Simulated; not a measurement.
# O8Al3Ca2, r2SCAN: a self-consistent calculation at fixed positions

Program: an electronic-structure code (development build), plane waves with its own PAW datasets. The cell is a crystal's, with a point defect. It was generated, and needn't be a real material.

## Input

Lengths are in Å, energies in eV and positions fractional. Keys for the starting density, mixing and convergence are left out.

```yaml
crystal:
  lattice:
    - [5.532235, -0.055782, -0.054693]
    - [-0.037778, 3.806075, 0.010724]
    - [-1.451994, 0.033671, 7.090629]
  atoms:
    - { symbol: O, position: [0.647363, 0.241089, 0.070924] }
    - { symbol: O, position: [0.372991, 0.757105, 0.918865] }
    - { symbol: O, position: [0.139357, 0.245618, 0.070309] }
    - { symbol: O, position: [0.846817, 0.752444, 0.927266] }
    - { symbol: Al, position: [0.349347, 0.256195, 0.886804] }
    - { symbol: Al, position: [0.644586, 0.727934, 0.101195] }
    - { symbol: Ca, position: [0.72099, 0.246725, 0.433821] }
    - { symbol: Ca, position: [0.269997, 0.740908, 0.572705] }
    - { symbol: O, position: [0.544516, 0.243087, 0.697478] }
    - { symbol: O, position: [0.456657, 0.753137, 0.296964] }
    - { symbol: O, position: [0.067191, 0.243809, 0.685668] }
    - { symbol: O, position: [0.930139, 0.752253, 0.300484] }
    - { symbol: Al, position: [0.15194, 0.740253, 0.13451] }
kpoints:
  mp_grid: { grid: [4, 5, 3], shift: [0.5, 0.5, 0.5] }
magnetization:
  spin_polarized: false
scf:
  occupations: { method: fermi_dirac }
  lower_state_search: "off"
hamiltonian:
  pseudopotentials: { kind: paw }
  xc: r2scan
basis:
  ecutwfc: 500
```

## Result

- Free energy: -9824.9148 eV per cell, -755.7627 eV per atom (its zero depends on the PAW datasets)
- Energy extrapolated to zero smearing: -9824.8039 eV per cell
- Valence electrons: 77
- k-points at the start of the run: 30
- Spin: not polarised

Electrons near each atom are the smooth valence density's integral over a sphere (radii in Å: O 0.95, Al 1.40, Ca 1.40). The spheres may overlap, only waves up to 11 Å⁻¹ are summed, and the values aren't ionic charges.

| Atom | Electrons |
|---|---|
| O 1 | 5.77 |
| O 2 | 5.93 |
| O 3 | 5.69 |
| O 4 | 5.48 |
| Al 5 | 3.83 |
| Al 6 | 4.28 |
| Ca 7 | 8.52 |
| Ca 8 | 8.55 |
| O 9 | 5.58 |
| O 10 | 5.81 |
| O 11 | 5.60 |
| O 12 | 5.80 |
| Al 13 | 3.40 |

Long-wave Fourier components of the smooth valence density, as its integral over the cell times exp(-iG·r), in electrons:

| h k l | d, Å | Re | Im |
|---|---|---|---|
| 0 0 1 | 7.076 | 2.05 | -0.96 |
| 1 0 0 | 5.408 | -4.55 | -0.56 |
| 1 0 -1 | 4.812 | -7.75 | 1.14 |
| 1 0 1 | 3.918 | 8.18 | -0.75 |
| 0 1 0 | 3.805 | 0.85 | 1.04 |
| 0 0 2 | 3.538 | 4.53 | -1.49 |
| 0 1 1 | 3.359 | 6.30 | 0.95 |
| 0 1 -1 | 3.344 | -5.28 | 0.86 |
| 1 0 -2 | 3.295 | 9.28 | 2.53 |
| 1 -1 0 | 3.140 | -9.71 | 0.69 |
| 1 1 0 | 3.086 | 9.24 | 0.15 |
| 1 -1 -1 | 3.014 | 10.5 | 0.20 |
| 1 1 -1 | 2.956 | -10.5 | -0.96 |
| 1 -1 1 | 2.744 | 8.83 | 0.24 |

This state isn't known to be the ground state.
